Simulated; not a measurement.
# S8Sc4Mn2, PBE: a self-consistent calculation at fixed positions

Program: an electronic-structure code (development build), plane waves with its own PAW datasets. The cell is strained, with displaced atoms. It was generated, and needn't be a real material.

## Input

Lengths are in Å, energies in eV and positions fractional. Keys for the starting density, mixing and convergence are left out.

```yaml
crystal:
  lattice:
    - [0.105844, 5.30788, 5.237638]
    - [5.293798, 0.053064, 5.290418]
    - [5.406706, 5.473569, -0.059844]
  atoms:
    - { symbol: S, position: [0.287238, 0.205977, 0.276507] }
    - { symbol: S, position: [0.272728, 0.774078, 0.719771] }
    - { symbol: S, position: [0.269702, 0.292551, 0.69605] }
    - { symbol: S, position: [0.718708, 0.32478, 0.729025] }
    - { symbol: S, position: [0.718416, 0.228979, 0.286704] }
    - { symbol: S, position: [0.737432, 0.784356, 0.751785] }
    - { symbol: S, position: [0.268489, 0.735264, 0.274379] }
    - { symbol: S, position: [0.794457, 0.713615, 0.23521] }
    - { symbol: Sc, position: [0.500704, 0.51295, 0.506374] }
    - { symbol: Sc, position: [0.995916, 0.479096, 0.508814] }
    - { symbol: Sc, position: [0.488648, 0.510904, 0.97966] }
    - { symbol: Sc, position: [0.510157, 0.984576, 0.506571] }
    - { symbol: Mn, position: [0.124016, 0.150176, 0.099363] }
    - { symbol: Mn, position: [0.877764, 0.87124, 0.841815] }
kpoints:
  mp_grid: { grid: [3, 3, 3], shift: [0.0, 0.0, 0.5] }
magnetization:
  spin_polarized: false
scf:
  occupations: { method: fermi_dirac }
  lower_state_search: "off"
hamiltonian:
  pseudopotentials: { kind: paw }
  xc: pbe
basis:
  ecutwfc: 420
```

## Result

- Free energy: -23570.7018 eV per cell, -1683.6216 eV per atom (its zero depends on the PAW datasets)
- Energy extrapolated to zero smearing: -23570.3293 eV per cell
- Valence electrons: 122
- k-points at the start of the run: 14
- Spin: not polarised

Electrons near each atom are the smooth valence density's integral over a sphere (radii in Å: S 1.32, Sc 1.40, Mn 1.40). The spheres may overlap, only waves up to 11 Å⁻¹ are summed, and the values aren't ionic charges.

| Atom | Electrons |
|---|---|
| S 1 | 5.36 |
| S 2 | 5.50 |
| S 3 | 5.45 |
| S 4 | 5.59 |
| S 5 | 5.36 |
| S 6 | 5.63 |
| S 7 | 5.30 |
| S 8 | 5.31 |
| Sc 9 | 9.78 |
| Sc 10 | 9.63 |
| Sc 11 | 9.52 |
| Sc 12 | 9.79 |
| Mn 13 | 13.99 |
| Mn 14 | 14.57 |

Long-wave Fourier components of the smooth valence density, as its integral over the cell times exp(-iG·r), in electrons:

| h k l | d, Å | Re | Im |
|---|---|---|---|
| 0 0 1 | 6.270 | -5.91 | 5.61 |
| 1 1 1 | 6.177 | -2.12 | 0.92 |
| 0 1 0 | 6.096 | -2.50 | 0.59 |
| 1 0 0 | 6.016 | -3.19 | -0.04 |
| 1 0 1 | 5.360 | 0.50 | -1.38 |
| 0 1 1 | 5.294 | -3.32 | -0.96 |
| 1 1 0 | 5.293 | -2.20 | -0.98 |
| 1 1 2 | 3.846 | -22.7 | -4.81 |
| 0 1 -1 | 3.807 | 23.2 | -0.48 |
| 1 0 -1 | 3.744 | 23.8 | -1.31 |
| 1 2 1 | 3.742 | -23.0 | -7.08 |
| 2 1 1 | 3.727 | -23.0 | -2.51 |
| 1 -1 0 | 3.692 | 22.5 | 1.23 |
| 1 0 2 | 3.281 | -27.0 | -7.65 |

This state isn't known to be the ground state.
